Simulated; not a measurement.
# B2Cl6, r2SCAN: a self-consistent calculation at fixed positions

Program: an electronic-structure code (development build), plane waves with its own PAW datasets. The cell is strained, with displaced atoms. It was generated, and needn't be a real material.

## Input

Lengths are in Å, energies in eV and positions fractional. Keys for the starting density, mixing and convergence are left out.

```yaml
crystal:
  lattice:
    - [6.205019, 0.066823, 0.040998]
    - [-3.044639, 5.390982, -0.035665]
    - [0.044089, -0.018833, 6.676542]
  atoms:
    - { symbol: B, position: [0.353162, 0.667552, 0.24989] }
    - { symbol: B, position: [0.675858, 0.30739, 0.753968] }
    - { symbol: Cl, position: [0.316304, 0.984759, 0.267842] }
    - { symbol: Cl, position: [0.342863, 0.334062, 0.761206] }
    - { symbol: Cl, position: [0.046282, 0.290243, 0.27241] }
    - { symbol: Cl, position: [0.657462, 0.996698, 0.727576] }
    - { symbol: Cl, position: [0.670691, 0.641763, 0.244136] }
    - { symbol: Cl, position: [0.982863, 0.69295, 0.763134] }
kpoints:
  mp_grid: { grid: [4, 4, 3], shift: [0.5, 0.0, 0.0] }
magnetization:
  spin_polarized: false
scf:
  occupations: { method: fermi_dirac }
  lower_state_search: "off"
hamiltonian:
  pseudopotentials: { kind: paw }
  xc: r2scan
basis:
  ecutwfc: 500
```

## Result

- Free energy: -6816.6637 eV per cell, -852.0830 eV per atom (its zero depends on the PAW datasets)
- Energy extrapolated to zero smearing: -6816.6637 eV per cell
- Valence electrons: 48
- k-points at the start of the run: 24
- Spin: not polarised

Electrons near each atom are the smooth valence density's integral over a sphere (radii in Å: B 1.15, Cl 1.28). The spheres may overlap, only waves up to 11 Å⁻¹ are summed, and the values aren't ionic charges.

| Atom | Electrons |
|---|---|
| B 1 | 2.12 |
| B 2 | 2.24 |
| Cl 3 | 6.07 |
| Cl 4 | 6.08 |
| Cl 5 | 6.06 |
| Cl 6 | 6.17 |
| Cl 7 | 6.10 |
| Cl 8 | 6.05 |

Long-wave Fourier components of the smooth valence density, as its integral over the cell times exp(-iG·r), in electrons:

| h k l | d, Å | Re | Im |
|---|---|---|---|
| 0 0 1 | 6.676 | -1.17 | 0.01 |
| 1 0 0 | 5.436 | -2.26 | -1.08 |
| 0 1 0 | 5.423 | -0.33 | -0.18 |
| 1 -1 0 | 5.336 | 2.10 | -0.99 |
| 1 0 1 | 4.233 | -4.77 | -0.47 |
| 0 1 -1 | 4.221 | -3.58 | 0.47 |
| 1 -1 1 | 4.197 | 4.52 | -3.19 |
| 0 1 1 | 4.197 | 0.63 | 1.10 |
| 1 0 -1 | 4.197 | 4.81 | 0.66 |
| 1 -1 -1 | 4.139 | -2.39 | 0.68 |
| 0 0 2 | 3.338 | -25.6 | 1.84 |
| 1 1 0 | 3.153 | -7.69 | -0.34 |
| 2 -1 0 | 3.102 | -4.31 | -0.49 |
| 1 -2 0 | 3.095 | -12.9 | 1.72 |

This state isn't known to be the ground state.
